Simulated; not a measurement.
# Ir2Ge2Ba, r2SCAN: a self-consistent calculation at fixed positions

Program: an electronic-structure code (development build), plane waves with its own PAW datasets. The cell is a known structure type with other elements put in, at an estimated volume. It was generated, and needn't be a real material.

## Input

Lengths are in Å, energies in eV and positions fractional. Keys for the starting density, mixing and convergence are left out.

```yaml
crystal:
  lattice:
    - [0.0, 4.34630013, 0.0]
    - [4.34630013, 0.0, 0.0]
    - [2.17315057, 2.17315057, -6.29965]
  atoms:
    - { symbol: Ir, position: [0.75, 0.25, 0.5] }
    - { symbol: Ir, position: [0.25, 0.75, 0.5] }
    - { symbol: Ge, position: [0.375, 0.375, 0.25] }
    - { symbol: Ge, position: [0.625, 0.625, 0.75] }
    - { symbol: Ba, position: [0.0, 0.0, 0.0] }
kpoints:
  mp_grid: { grid: [5, 5, 3], shift: [0.5, 0.5, 0.5] }
magnetization:
  spin_polarized: false
scf:
  occupations: { method: cold, width: 0.0435 }
  lower_state_search: "off"
hamiltonian:
  pseudopotentials: { kind: paw }
  xc: r2scan
basis:
  ecutwfc: 500
```

## Result

- Free energy: -38469.4013 eV per cell, -7693.8803 eV per atom (its zero depends on the PAW datasets)
- Energy extrapolated to zero smearing: -38469.4007 eV per cell
- Valence electrons: 72
- k-points at the start of the run: 24
- Spin: not polarised

Electrons near each atom are the smooth valence density's integral over a sphere (radii in Å: Ir 1.40, Ge 1.40, Ba 1.40). The spheres may overlap, only waves up to 11 Å⁻¹ are summed, and the values aren't ionic charges.

| Atom | Electrons |
|---|---|
| Ir 1 | 15.69 |
| Ir 2 | 15.69 |
| Ge 3 | 12.97 |
| Ge 4 | 12.97 |
| Ba 5 | 7.34 |

Long-wave Fourier components of the smooth valence density, as the integral over the cell of the density times exp(-iG·r), in electrons:

| h k l | d, Å | Re | Im |
|---|---|---|---|
| 0 0 1 | 6.300 | -22.6 | 0.00 |
| 0 1 1 | 4.109 | -10.6 | 0.00 |
| 1 0 1 | 4.109 | -10.6 | 0.00 |
| 0 1 0 | 4.109 | -10.6 | 0.00 |
| 1 0 0 | 4.109 | -10.6 | 0.00 |
| 0 0 2 | 3.150 | 4.43 | 0.00 |
| 1 1 1 | 3.073 | 2.80 | 0.00 |
| 1 -1 0 | 3.073 | 2.80 | 0.00 |
| 0 1 2 | 3.020 | 17.1 | 0.00 |
| 1 0 -1 | 3.020 | 17.0 | 0.00 |
| 0 1 -1 | 3.020 | 17.0 | 0.00 |
| 1 0 2 | 3.020 | 17.1 | 0.00 |
| 1 1 2 | 2.762 | 21.2 | 0.00 |
| 1 -1 -1 | 2.762 | 21.2 | 0.00 |

This state isn't known to be the ground state.
